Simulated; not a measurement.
# Tl2S2, a composed functional: a self-consistent calculation at fixed positions

Program: an electronic-structure code (development build), plane waves with its own PAW datasets. The cell is a known structure type with other elements put in, at an estimated volume. It was generated, and needn't be a real material.

## Input

Lengths are in Å, energies in eV and positions fractional. Keys for the starting density, mixing and convergence are left out.

```yaml
crystal:
  lattice:
    - [2.175254, 3.76765, 0.0]
    - [-2.175254, 3.76765, 0.0]
    - [0.0, 0.0, 7.100077]
  atoms:
    - { symbol: Tl, position: [0.66667, 0.66666, 0.0] }
    - { symbol: Tl, position: [0.33334, 0.33333, 0.5] }
    - { symbol: S, position: [0.66667, 0.66666, 0.375] }
    - { symbol: S, position: [0.33334, 0.33333, 0.875] }
kpoints:
  mp_grid: { grid: [5, 5, 3], shift: [0.0, 0.0, 0.5] }
magnetization:
  spin_polarized: false
scf:
  occupations: { method: fermi_dirac }
  lower_state_search: "off"
hamiltonian:
  pseudopotentials: { kind: paw }
  xc: { exchange: { rpw86: 0.27, slater: 0.73 }, correlation: lda }
basis:
  ecutwfc: 420
```

## Result

- Free energy: -24323.7147 eV per cell, -6080.9287 eV per atom (its zero depends on the PAW datasets)
- Energy extrapolated to zero smearing: -24323.6643 eV per cell
- Valence electrons: 38
- k-points at the start of the run: 10
- Spin: not polarised

Electrons near each atom are the smooth valence density's integral over a sphere (radii in Å: Tl 1.40, S 1.32). The spheres may overlap, only waves up to 11 Å⁻¹ are summed, and the values aren't ionic charges.

| Atom | Electrons |
|---|---|
| Tl 1 | 11.30 |
| Tl 2 | 11.30 |
| S 3 | 5.24 |
| S 4 | 5.24 |

Long-wave Fourier components of the smooth valence density, as its integral over the cell times exp(-iG·r), in electrons:

| h k l | d, Å | Re | Im |
|---|---|---|---|
| 1 0 0 | 3.768 | -12.1 | 0.00 |
| 0 1 0 | 3.768 | -12.1 | 0.00 |
| 1 1 0 | 3.768 | -12.1 | 0.00 |
| 0 0 2 | 3.550 | 16.2 | 6.74 |
| 1 0 1 | 3.328 | 3.78 | 9.46 |
| 1 0 -1 | 3.328 | -3.78 | 9.46 |
| 0 1 1 | 3.328 | 3.78 | 9.46 |
| 0 1 -1 | 3.328 | -3.78 | 9.46 |
| 1 1 1 | 3.328 | -3.78 | -9.46 |
| 1 1 -1 | 3.328 | 3.78 | -9.46 |
| 1 0 2 | 2.584 | -5.80 | -1.91 |
| 1 0 -2 | 2.584 | -5.80 | 1.91 |
| 0 1 2 | 2.584 | -5.80 | -1.91 |
| 0 1 -2 | 2.584 | -5.80 | 1.91 |

This state isn't known to be the ground state.
